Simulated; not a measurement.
# Ba2I2F2, r2SCAN: a self-consistent calculation at fixed positions

Program: an electronic-structure code (development build), plane waves with its own PAW datasets. The cell is disordered. It was generated, and needn't be a real material.

## Input

Lengths are in Å, energies in eV and positions fractional. Keys for the starting density, mixing and convergence are left out.

```yaml
crystal:
  lattice:
    - [5.609778, -0.897352, 0.63902]
    - [0.302592, 5.788683, 0.020254]
    - [1.514444, -0.079996, 6.077379]
  atoms:
    - { symbol: Ba, position: [0.149952, 0.53604, 0.373532] }
    - { symbol: Ba, position: [0.843538, 0.784766, 0.967176] }
    - { symbol: I, position: [0.455477, 0.425728, 0.759639] }
    - { symbol: I, position: [0.630641, 0.215401, 0.309198] }
    - { symbol: F, position: [0.188983, 0.065183, 0.559601] }
    - { symbol: F, position: [0.395977, 0.839057, 0.699642] }
kpoints:
  mp_grid: { grid: [4, 3, 3], shift: [0.5, 0.5, 0.0] }
magnetization:
  spin_polarized: false
scf:
  occupations: { method: fermi_dirac }
  lower_state_search: "off"
hamiltonian:
  pseudopotentials: { kind: paw }
  xc: r2scan
basis:
  ecutwfc: 500
```

## Result

- Free energy: -28609.3464 eV per cell, -4768.2244 eV per atom (its zero depends on the PAW datasets)
- Energy extrapolated to zero smearing: -28609.3460 eV per cell
- Valence electrons: 68
- k-points at the start of the run: 18
- Spin: not polarised

Electrons near each atom are the smooth valence density's integral over a sphere (radii in Å: Ba 1.40, I 1.40, F 0.96). The spheres may overlap, only waves up to 11 Å⁻¹ are summed, and the values aren't ionic charges.

| Atom | Electrons |
|---|---|
| Ba 1 | 7.29 |
| Ba 2 | 7.29 |
| I 3 | 15.14 |
| I 4 | 15.17 |
| F 5 | 6.68 |
| F 6 | 6.69 |

Long-wave Fourier components of the smooth valence density, as the integral over the cell of the density times exp(-iG·r), in electrons:

| h k l | d, Å | Re | Im |
|---|---|---|---|
| 0 0 1 | 5.868 | -10.7 | 6.45 |
| 0 1 0 | 5.759 | -5.38 | -9.59 |
| 1 0 0 | 5.326 | -18.7 | -3.57 |
| 1 0 1 | 4.885 | 17.3 | 1.10 |
| 0 1 1 | 4.201 | -13.9 | 4.47 |
| 1 -1 0 | 4.152 | 1.02 | -9.34 |
| 0 1 -1 | 4.025 | 6.73 | 13.2 |
| 1 -1 1 | 3.858 | 8.00 | 22.9 |
| 1 1 0 | 3.706 | 11.0 | 13.2 |
| 1 1 1 | 3.606 | 7.56 | 8.35 |
| 1 0 -1 | 3.396 | -11.2 | 17.5 |
| 1 0 2 | 3.062 | 13.4 | -2.99 |
| 1 -1 -1 | 3.058 | 8.21 | -15.5 |
| 0 0 2 | 2.934 | -14.5 | 5.49 |

This state isn't known to be the ground state.
